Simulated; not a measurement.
# PbVO3, r2SCANh: a self-consistent calculation at fixed positions

Program: an electronic-structure code (development build), plane waves with its own PAW datasets. The cell is strained, with displaced atoms. It was generated, and needn't be a real material.

## Input

Lengths are in Å, energies in eV and positions fractional. Keys for the starting density, mixing and convergence are left out.

```yaml
crystal:
  lattice:
    - [3.785462, 0.037242, -0.024109]
    - [0.037242, 4.007386, 0.029955]
    - [-0.029476, 0.036622, 4.823639]
  atoms:
    - { symbol: Pb, position: [0.015008, 0.988473, 0.996275] }
    - { symbol: V, position: [0.509304, 0.499419, 0.56379], spin: 2.0 }
    - { symbol: O, position: [0.500402, 0.499347, 0.218953] }
    - { symbol: O, position: [0.515426, 0.973769, 0.67995] }
    - { symbol: O, position: [0.004941, 0.514979, 0.685977] }
kpoints:
  mp_grid: { grid: [3, 3, 2], shift: [0, 0, 0] }
magnetization:
  spin_polarized: true
scf:
  occupations: { method: fermi_dirac, width: 0.0138 }
hamiltonian:
  pseudopotentials: { kind: paw }
  xc: r2scanh
basis:
  ecutwfc: 500
```

## Result

The hybrid ran on the mesh above. Its free energy and density were then corrected to a 5×5×4 mesh, by adding the change that an r2SCAN run showed between the two meshes.

- Free energy: -16543.8842 eV per cell, -3308.7768 eV per atom (its zero depends on the PAW datasets)
- Valence electrons: 45
- k-points at the start of the run: 10
- Spin: collinear
- Total spin moment of the cell: about 1.0 μB

Electrons near each atom are the smooth valence density's integral over a sphere (radii in Å: Pb 1.40, V 1.40, O 0.95). The spheres may overlap, only waves up to 11 Å⁻¹ are summed, and the values aren't ionic charges. The spin moments are the program's own, from other spheres that don't overlap.

| Atom | Electrons | Spin moment, μB |
|---|---|---|
| Pb 1 | 11.82 | 0.00 |
| V 2 | 13.18 | 0.74 |
| O 3 | 5.71 | -0.10 |
| O 4 | 5.69 | 0.00 |
| O 5 | 5.72 | 0.01 |

Long-wave Fourier components of the smooth valence density, as the integral over the cell of the density times exp(-iG·r), in electrons:

| h k l | d, Å | Re | Im |
|---|---|---|---|
| 0 0 1 | 4.823 | -2.60 | 8.90 |
| 0 1 0 | 4.006 | -5.35 | 1.98 |
| 1 0 0 | 3.785 | -5.25 | 0.04 |
| 0 1 1 | 3.105 | 13.3 | 1.38 |
| 0 1 -1 | 3.059 | 15.3 | -1.22 |
| 1 0 -1 | 2.996 | 14.6 | -2.76 |
| 1 0 1 | 2.959 | 13.6 | 0.23 |
| 1 1 0 | 2.778 | 10.2 | -0.36 |
| 1 -1 0 | 2.725 | 10.1 | -0.76 |
| 0 0 2 | 2.412 | 2.03 | -11.9 |
| 1 1 1 | 2.409 | 3.21 | -7.75 |
| 1 1 -1 | 2.406 | 3.29 | 8.01 |
| 1 -1 -1 | 2.393 | 3.62 | 6.86 |
| 1 -1 1 | 2.353 | 2.48 | -8.46 |

This state isn't known to be the ground state. The atoms' spin moments are those before the correction to the finer mesh. A hybrid can settle in a wrong state on a partly filled d or f shell, so these values are doubtful.
